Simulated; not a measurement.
# YAs, r2SCAN: a self-consistent calculation at fixed positions

Program: an electronic-structure code (development build), plane waves with its own PAW datasets. The cell is strained, with displaced atoms. It was generated, and needn't be a real material.

## Input

Lengths are in Å, energies in eV and positions fractional. Keys for the starting density, mixing and convergence are left out.

```yaml
crystal:
  lattice:
    - [0.037066, 2.916834, 2.857207]
    - [2.900684, -0.001455, 2.895729]
    - [2.883846, 2.938518, 0.015383]
  atoms:
    - { symbol: "Y", position: [0.477493, 0.504216, 0.517039] }
    - { symbol: As, position: [0.00414, 0.990247, 0.995666] }
kpoints:
  mp_grid: { grid: [6, 5, 5], shift: [0.5, 0.5, 0.5] }
magnetization:
  spin_polarized: false
scf:
  occupations: { method: fermi_dirac, width: 0.0673 }
  lower_state_search: "off"
hamiltonian:
  pseudopotentials: { kind: paw }
  xc: r2scan
basis:
  ecutwfc: 500
```

## Result

- Free energy: -8727.9163 eV per cell, -4363.9581 eV per atom (its zero depends on the PAW datasets)
- Energy extrapolated to zero smearing: -8727.9155 eV per cell
- Valence electrons: 26
- k-points at the start of the run: 75
- Spin: not polarised

Electrons near each atom are the smooth valence density's integral over a sphere (radii in Å: Y 1.40, As 1.40). The spheres may overlap, only waves up to 11 Å⁻¹ are summed, and the values aren't ionic charges.

| Atom | Electrons |
|---|---|
| Y 1 | 8.83 |
| As 2 | 14.34 |

Long-wave Fourier components of the smooth valence density, as the integral over the cell of the density times exp(-iG·r), in electrons:

| h k l | d, Å | Re | Im |
|---|---|---|---|
| 0 1 0 | 3.359 | 5.02 | 0.83 |
| 1 1 1 | 3.357 | 5.02 | 0.64 |
| 0 0 1 | 3.332 | 5.06 | 0.93 |
| 1 0 0 | 3.299 | 5.07 | -1.11 |
| 1 0 1 | 2.928 | 15.1 | 0.18 |
| 0 1 1 | 2.873 | 14.7 | 0.23 |
| 1 1 0 | 2.868 | 14.7 | 0.91 |
| 1 1 2 | 2.058 | 10.3 | 0.36 |
| 0 1 -1 | 2.057 | 10.3 | 0.49 |
| 1 2 1 | 2.049 | 10.2 | 0.84 |
| 1 -1 0 | 2.044 | 10.2 | -0.14 |
| 2 1 1 | 2.041 | 10.2 | 0.70 |
| 1 0 -1 | 2.011 | 9.90 | 0.32 |
| 1 0 2 | 1.764 | 4.00 | 0.34 |

This state isn't known to be the ground state.
